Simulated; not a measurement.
# Na2Fe2O4, r2SCAN +U: a self-consistent calculation at fixed positions

Program: an electronic-structure code (development build), plane waves with its own PAW datasets. The cell matches entry 1010644 of the Crystallography Open Database, at 0.978 times its volume per atom.

## Input

Lengths are in Å, energies in eV and positions fractional. Keys for the starting density, mixing and convergence are left out.

```yaml
crystal:
  lattice:
    - [10.28692243, 1.32894624, 2.56040148]
    - [4.73897731, 2.88474289, 0.0]
    - [0.80896781, -1.32894624, -2.56040148]
  atoms:
    - { symbol: Na, position: [0.0, 0.0, 0.0] }
    - { symbol: Na, position: [0.5, 0.0, 0.5] }
    - { symbol: Fe, position: [0.0, 0.5, 0.5] }
    - { symbol: Fe, position: [0.5, 0.5, 0.0] }
    - { symbol: O, position: [0.222, 0.222, 0.0] }
    - { symbol: O, position: [0.722, 0.222, 0.5] }
    - { symbol: O, position: [0.278, 0.778, 0.5] }
    - { symbol: O, position: [0.778, 0.778, 0.0] }
kpoints:
  mp_grid: { grid: [4, 7, 6], shift: [0.5, 0.5, 0.5] }
magnetization:
  spin_polarized: true
scf:
  occupations: { method: fermi_dirac }
hamiltonian:
  pseudopotentials: { kind: paw }
  xc: r2scan
  hubbard:
    projectors: all-electron-ortho-atomic
    sites: [{ species: Fe, l: d, u_eff: 2.2 }]
basis:
  ecutwfc: 500
```

## Result

- Free energy: -14223.6685 eV per cell, -1777.9586 eV per atom (its zero depends on the PAW datasets)
- Energy extrapolated to zero smearing: -14223.6685 eV per cell
- Valence electrons: 74
- k-points at the start of the run: 84 (the crystal's symmetry wasn't imposed)
- Spin: collinear
- Total spin moment of the cell: about 0.0 μB

Electrons near each atom are the smooth valence density's integral over a sphere (radii in Å: Na 1.40, Fe 1.40, O 0.95). The spheres may overlap, only waves up to 11 Å⁻¹ are summed, and the values aren't ionic charges. The spin moments are the program's own, from other spheres that don't overlap.

| Atom | Electrons | Spin moment, μB |
|---|---|---|
| Na 1 | 8.43 | -0.01 |
| Na 2 | 8.43 | 0.01 |
| Fe 3 | 16.49 | 3.88 |
| Fe 4 | 16.49 | -3.88 |
| O 5 | 5.84 | 0.09 |
| O 6 | 5.84 | -0.09 |
| O 7 | 5.84 | -0.09 |
| O 8 | 5.84 | 0.09 |

Long-wave Fourier components of the smooth valence density, as its integral over the cell times exp(-iG·r), in electrons:

| h k l | d, Å | Re | Im |
|---|---|---|---|
| 2 1 0 | 5.271 | -23.2 | 0.00 |
| 4 2 0 | 2.636 | 24.9 | 0.00 |
| 1 0 1 | 2.560 | -5.02 | 0.00 |
| 1 0 -1 | 2.560 | -5.02 | 0.00 |
| 0 1 0 | 2.560 | -5.01 | 0.00 |
| 1 1 -1 | 2.465 | 17.2 | 0.00 |
| 1 1 1 | 2.465 | 17.2 | 0.00 |
| 2 0 0 | 2.465 | 17.2 | 0.00 |
| 3 1 1 | 2.169 | 39.8 | 0.00 |
| 3 1 -1 | 2.169 | 39.8 | 0.00 |
| 2 2 0 | 2.169 | 39.7 | 0.00 |
| 3 2 1 | 2.006 | 3.36 | 0.00 |
| 4 1 0 | 2.006 | 3.35 | 0.00 |
| 3 2 -1 | 2.006 | 3.36 | 0.00 |

This state isn't known to be the ground state.
